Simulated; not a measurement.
# Cl6Sc2Rb2, PBE: a self-consistent calculation at fixed positions

Program: an electronic-structure code (development build), plane waves with its own PAW datasets. The cell is a known structure type with other elements put in, then strained and with its atoms displaced. It was generated, and needn't be a real material.

## Input

Lengths are in Å, energies in eV and positions fractional. Keys for the starting density, mixing and convergence are left out.

```yaml
crystal:
  lattice:
    - [7.489705, -0.063151, -0.026139]
    - [-3.799542, 6.306664, 0.023966]
    - [-0.021498, 0.010348, 5.967466]
  atoms:
    - { symbol: Cl, position: [0.178382, 0.860455, 0.20657] }
    - { symbol: Cl, position: [0.28004, 0.147192, 0.742962] }
    - { symbol: Cl, position: [0.144825, 0.349623, 0.211305] }
    - { symbol: Cl, position: [0.825453, 0.143018, 0.746966] }
    - { symbol: Cl, position: [0.676222, 0.849781, 0.223985] }
    - { symbol: Cl, position: [0.806269, 0.661476, 0.738096] }
    - { symbol: Sc, position: [0.946794, 0.994403, 0.0201] }
    - { symbol: Sc, position: [0.999605, 0.001014, 0.511364] }
    - { symbol: Rb, position: [0.314506, 0.679455, 0.728659] }
    - { symbol: Rb, position: [0.616367, 0.303488, 0.237117] }
kpoints:
  mp_grid: { grid: [3, 3, 3], shift: [0.5, 0.5, 0.0] }
magnetization:
  spin_polarized: false
scf:
  occupations: { method: fermi_dirac }
  lower_state_search: "off"
hamiltonian:
  pseudopotentials: { kind: paw }
  xc: pbe
basis:
  ecutwfc: 420
```

## Result

- Free energy: -17301.2330 eV per cell, -1730.1233 eV per atom (its zero depends on the PAW datasets)
- Energy extrapolated to zero smearing: -17301.1754 eV per cell
- Valence electrons: 82
- k-points at the start of the run: 14
- Spin: not polarised

Electrons near each atom are the smooth valence density's integral over a sphere (radii in Å: Cl 1.28, Sc 1.40, Rb 1.40). The spheres may overlap, only waves up to 11 Å⁻¹ are summed, and the values aren't ionic charges.

| Atom | Electrons |
|---|---|
| Cl 1 | 6.24 |
| Cl 2 | 6.34 |
| Cl 3 | 6.24 |
| Cl 4 | 6.32 |
| Cl 5 | 6.41 |
| Cl 6 | 6.25 |
| Sc 7 | 10.09 |
| Sc 8 | 9.84 |
| Rb 9 | 7.43 |
| Rb 10 | 7.43 |

Long-wave Fourier components of the smooth valence density, as its integral over the cell times exp(-iG·r), in electrons:

| h k l | d, Å | Re | Im |
|---|---|---|---|
| 1 -1 0 | 6.480 | 18.3 | 3.53 |
| 1 0 0 | 6.383 | 17.6 | 1.54 |
| 0 1 0 | 6.274 | 21.4 | 0.20 |
| 0 0 1 | 5.967 | 2.80 | -0.10 |
| 1 -1 -1 | 4.407 | 1.35 | 1.54 |
| 1 -1 1 | 4.372 | -1.86 | 3.14 |
| 1 0 -1 | 4.368 | -1.05 | 0.10 |
| 1 0 1 | 4.350 | 1.73 | 3.82 |
| 0 1 1 | 4.331 | -2.42 | -0.83 |
| 0 1 -1 | 4.317 | 4.00 | 0.50 |
| 2 -1 0 | 3.744 | 14.3 | 9.38 |
| 1 -2 0 | 3.679 | 16.4 | 2.20 |
| 1 1 0 | 3.626 | 15.4 | 2.83 |
| 2 -2 0 | 3.240 | -3.32 | 0.42 |

This state isn't known to be the ground state.
